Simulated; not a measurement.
# Mg4K8H16, PBE: a self-consistent calculation at fixed positions

Program: an electronic-structure code (development build), plane waves with its own PAW datasets. The cell is disordered. It was generated, and needn't be a real material.

## Input

Lengths are in Å, energies in eV and positions fractional. Keys for the starting density, mixing and convergence are left out.

```yaml
crystal:
  lattice:
    - [6.605899, 1.146392, 6.10214]
    - [0.688958, 8.037285, 1.236003]
    - [-3.308506, 1.343899, 5.855177]
  atoms:
    - { symbol: Mg, position: [0.272333, 0.202484, 0.422976] }
    - { symbol: Mg, position: [0.477235, 0.84012, 0.57902] }
    - { symbol: Mg, position: [0.694424, 0.665343, 0.827784] }
    - { symbol: Mg, position: [0.889163, 0.890148, 0.72799] }
    - { symbol: K, position: [0.730252, 0.205777, 0.351447] }
    - { symbol: K, position: [0.164961, 0.977187, 0.86494] }
    - { symbol: K, position: [0.094662, 0.461756, 0.713677] }
    - { symbol: K, position: [0.586655, 0.945254, 0.09982] }
    - { symbol: K, position: [0.400644, 0.501513, 0.894969] }
    - { symbol: K, position: [0.420915, 0.58383, 0.356105] }
    - { symbol: K, position: [0.787434, 0.267165, 0.811073] }
    - { symbol: K, position: [0.933794, 0.775652, 0.310453] }
    - { symbol: H, position: [0.181935, 0.545372, 0.280309] }
    - { symbol: H, position: [0.219778, 0.708395, 0.616313] }
    - { symbol: H, position: [0.338914, 0.241883, 0.766942] }
    - { symbol: H, position: [0.931518, 0.557789, 0.024683] }
    - { symbol: H, position: [0.0348, 0.135736, 0.402406] }
    - { symbol: H, position: [0.050691, 0.221173, 0.603467] }
    - { symbol: H, position: [0.505238, 0.080438, 0.407004] }
    - { symbol: H, position: [0.112474, 0.8573, 0.563258] }
    - { symbol: H, position: [0.65199, 0.081174, 0.732256] }
    - { symbol: H, position: [0.996624, 0.229733, 0.998585] }
    - { symbol: H, position: [0.428392, 0.291812, 0.581646] }
    - { symbol: H, position: [0.217699, 0.680629, 0.124366] }
    - { symbol: H, position: [0.856179, 0.728008, 0.018919] }
    - { symbol: H, position: [0.335049, 0.148772, 0.015154] }
    - { symbol: H, position: [0.32628, 0.978188, 0.315268] }
    - { symbol: H, position: [0.546535, 0.240985, 0.727429] }
kpoints:
  mp_grid: { grid: [2, 3, 3], shift: [0.0, 0.0, 0.5] }
magnetization:
  spin_polarized: false
scf:
  occupations: { method: fermi_dirac }
  lower_state_search: "off"
hamiltonian:
  pseudopotentials: { kind: paw }
  xc: pbe
basis:
  ecutwfc: 420
```

## Result

- Free energy: -20237.1630 eV per cell, -722.7558 eV per atom (its zero depends on the PAW datasets)
- Energy extrapolated to zero smearing: -20237.0098 eV per cell
- Valence electrons: 128
- k-points at the start of the run: 10
- Spin: not polarised

Electrons near each atom are the smooth valence density's integral over a sphere (radii in Å: Mg 1.40, K 1.40, H 0.66). The spheres may overlap, only waves up to 11 Å⁻¹ are summed, and the values aren't ionic charges.

| Atom | Electrons |
|---|---|
| Mg 1 | 8.83 |
| Mg 2 | 8.93 |
| Mg 3 | 8.95 |
| Mg 4 | 8.99 |
| K 5 | 7.87 |
| K 6 | 7.92 |
| K 7 | 7.94 |
| K 8 | 7.95 |
| K 9 | 7.92 |
| K 10 | 7.92 |
| K 11 | 7.95 |
| K 12 | 7.89 |
| H 13 | 0.57 |
| H 14 | 0.59 |
| H 15 | 0.53 |
| H 16 | 0.55 |
| H 17 | 0.51 |
| H 18 | 0.62 |
| H 19 | 0.65 |
| H 20 | 0.55 |
| H 21 | 0.59 |
| H 22 | 0.59 |
| H 23 | 0.57 |
| H 24 | 0.60 |
| H 25 | 0.59 |
| H 26 | 0.54 |
| H 27 | 0.60 |
| H 28 | 0.57 |

Long-wave Fourier components of the smooth valence density, as its integral over the cell times exp(-iG·r), in electrons:

| h k l | d, Å | Re | Im |
|---|---|---|---|
| 1 0 0 | 8.537 | -6.98 | 2.79 |
| 0 1 0 | 7.612 | 7.58 | 8.15 |
| 1 1 0 | 6.488 | -2.37 | 4.71 |
| 0 0 1 | 6.471 | -7.44 | 19.2 |
| 1 0 1 | 5.677 | -2.98 | 18.3 |
| 1 1 1 | 5.602 | 12.8 | -0.74 |
| 0 1 1 | 5.596 | -7.54 | 0.34 |
| 1 -1 0 | 5.116 | 9.99 | 9.51 |
| 1 0 -1 | 4.758 | 7.31 | 1.28 |
| 0 1 -1 | 4.457 | 0.40 | 7.86 |
| 2 0 0 | 4.269 | -3.12 | 7.54 |
| 2 1 0 | 4.163 | -5.30 | 16.5 |
| 2 1 1 | 4.109 | 9.81 | -21.3 |
| 1 -1 -1 | 4.101 | 5.10 | -9.83 |

This state isn't known to be the ground state.
